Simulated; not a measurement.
# CmO2, r2SCAN: a self-consistent calculation at fixed positions

Program: an electronic-structure code (development build), plane waves with its own PAW datasets. The cell is a known structure type with other elements put in, at an estimated volume. It was generated, and needn't be a real material.

## Input

Lengths are in Å, energies in eV and positions fractional. Keys for the starting density, mixing and convergence are left out.

```yaml
crystal:
  lattice:
    - [0.0, 2.70743959, 2.70743959]
    - [2.70743959, 0.0, 2.70743959]
    - [2.70743959, 2.70743959, 0.0]
  atoms:
    - { symbol: Cm, position: [0.0, 0.0, 0.0], spin: 6.0 }
    - { symbol: O, position: [0.25, 0.25, 0.25] }
    - { symbol: O, position: [0.75, 0.75, 0.75] }
kpoints:
  mp_grid: { grid: [6, 6, 6], shift: [0.0, 0.0, 0.0] }
magnetization:
  spin_polarized: true
scf:
  occupations: { method: fermi_dirac }
hamiltonian:
  pseudopotentials: { kind: paw }
  xc: r2scan
basis:
  ecutwfc: 500
```

## Result

- Free energy: -17340.4694 eV per cell, -5780.1565 eV per atom (its zero depends on the PAW datasets)
- Energy extrapolated to zero smearing: -17340.4402 eV per cell
- Valence electrons: 30
- k-points at the start of the run: 16
- Spin: collinear
- Total spin moment of the cell: about 6.0 μB

Electrons near each atom are the smooth valence density's integral over a sphere (radii in Å: Cm 1.40, O 0.95). The spheres may overlap, only waves up to 11 Å⁻¹ are summed, and the values aren't ionic charges. The spin moments are the program's own, from other spheres that don't overlap.

| Atom | Electrons | Spin moment, μB |
|---|---|---|
| Cm 1 | 15.40 | 5.93 |
| O 2 | 5.71 | -0.19 |
| O 3 | 5.71 | -0.19 |

Long-wave Fourier components of the smooth valence density, as its integral over the cell times exp(-iG·r), in electrons:

| h k l | d, Å | Re | Im |
|---|---|---|---|
| 1 1 1 | 3.126 | 9.94 | 0.00 |
| 0 0 1 | 3.126 | 9.94 | 0.00 |
| 0 1 0 | 3.126 | 9.94 | 0.00 |
| 1 0 0 | 3.126 | 9.94 | 0.00 |
| 0 1 1 | 2.707 | 0.04 | 0.00 |
| 1 0 1 | 2.707 | 0.04 | 0.00 |
| 1 1 0 | 2.707 | 0.04 | 0.00 |
| 1 2 1 | 1.914 | 10.7 | 0.00 |
| 2 1 1 | 1.914 | 10.7 | 0.00 |
| 0 1 -1 | 1.914 | 10.7 | 0.00 |
| 1 0 -1 | 1.914 | 10.7 | 0.00 |
| 1 1 2 | 1.914 | 10.7 | 0.00 |
| 1 -1 0 | 1.914 | 10.7 | 0.00 |
| 0 2 1 | 1.633 | 3.43 | 0.00 |

This state isn't known to be the ground state. An open f shell has many self-consistent states, and a run often ends in a higher one.
